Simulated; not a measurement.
# Yb2H6, PBE: a self-consistent calculation at fixed positions

Program: an electronic-structure code (development build), plane waves with its own PAW datasets. The cell is a known structure type with other elements put in, then strained and with its atoms displaced. It was generated, and needn't be a real material.

## Input

Lengths are in Å, energies in eV and positions fractional. Keys for the starting density, mixing and convergence are left out.

```yaml
crystal:
  lattice:
    - [4.261527, 0.052011, 0.019498]
    - [0.052011, 4.261906, -0.005282]
    - [0.019498, -0.005282, 4.107334]
  atoms:
    - { symbol: Yb, position: [0.968796, 0.00352, 0.968273] }
    - { symbol: Yb, position: [0.465341, 0.407429, 0.546585] }
    - { symbol: H, position: [0.183237, 0.054993, 0.484596] }
    - { symbol: H, position: [0.52905, 0.750133, 0.00161] }
    - { symbol: H, position: [0.703715, 0.873545, 0.461919] }
    - { symbol: H, position: [0.576494, 0.284279, 0.028378] }
    - { symbol: H, position: [0.933743, 0.515254, 0.776523] }
    - { symbol: H, position: [0.032143, 0.421715, 0.216486] }
kpoints:
  mp_grid: { grid: [4, 4, 5], shift: [0.5, 0.5, 0.5] }
magnetization:
  spin_polarized: false
scf:
  occupations: { method: fermi_dirac }
  lower_state_search: "off"
hamiltonian:
  pseudopotentials: { kind: paw }
  xc: pbe
basis:
  ecutwfc: 420
```

## Result

- Free energy: -27686.2826 eV per cell, -3460.7853 eV per atom (its zero depends on the PAW datasets)
- Energy extrapolated to zero smearing: -27686.1702 eV per cell
- Valence electrons: 54
- k-points at the start of the run: 40
- Spin: not polarised

Electrons near each atom are the smooth valence density's integral over a sphere (radii in Å: Yb 1.40, H 0.66). The spheres may overlap, only waves up to 11 Å⁻¹ are summed, and the values aren't ionic charges.

| Atom | Electrons |
|---|---|
| Yb 1 | 22.09 |
| Yb 2 | 22.06 |
| H 3 | 0.68 |
| H 4 | 0.60 |
| H 5 | 0.61 |
| H 6 | 0.69 |
| H 7 | 0.64 |
| H 8 | 0.62 |

Long-wave Fourier components of the smooth valence density, as its integral over the cell times exp(-iG·r), in electrons:

| h k l | d, Å | Re | Im |
|---|---|---|---|
| 0 1 0 | 4.261 | 2.82 | -11.1 |
| 1 0 0 | 4.260 | 0.20 | 0.39 |
| 0 0 1 | 4.107 | 0.78 | 8.86 |
| 1 1 0 | 3.050 | 26.1 | 13.7 |
| 1 -1 0 | 2.977 | 30.8 | -2.06 |
| 1 0 1 | 2.971 | 29.7 | 5.69 |
| 0 1 -1 | 2.961 | 25.2 | 8.85 |
| 0 1 1 | 2.953 | 29.5 | 6.92 |
| 1 0 -1 | 2.943 | 29.4 | 8.29 |
| 1 1 1 | 2.454 | 1.54 | -1.46 |
| 1 1 -1 | 2.443 | 8.14 | -12.9 |
| 1 -1 1 | 2.420 | 1.40 | 14.2 |
| 1 -1 -1 | 2.401 | -1.63 | 1.39 |
| 0 2 0 | 2.131 | 17.9 | 11.8 |

This state isn't known to be the ground state.
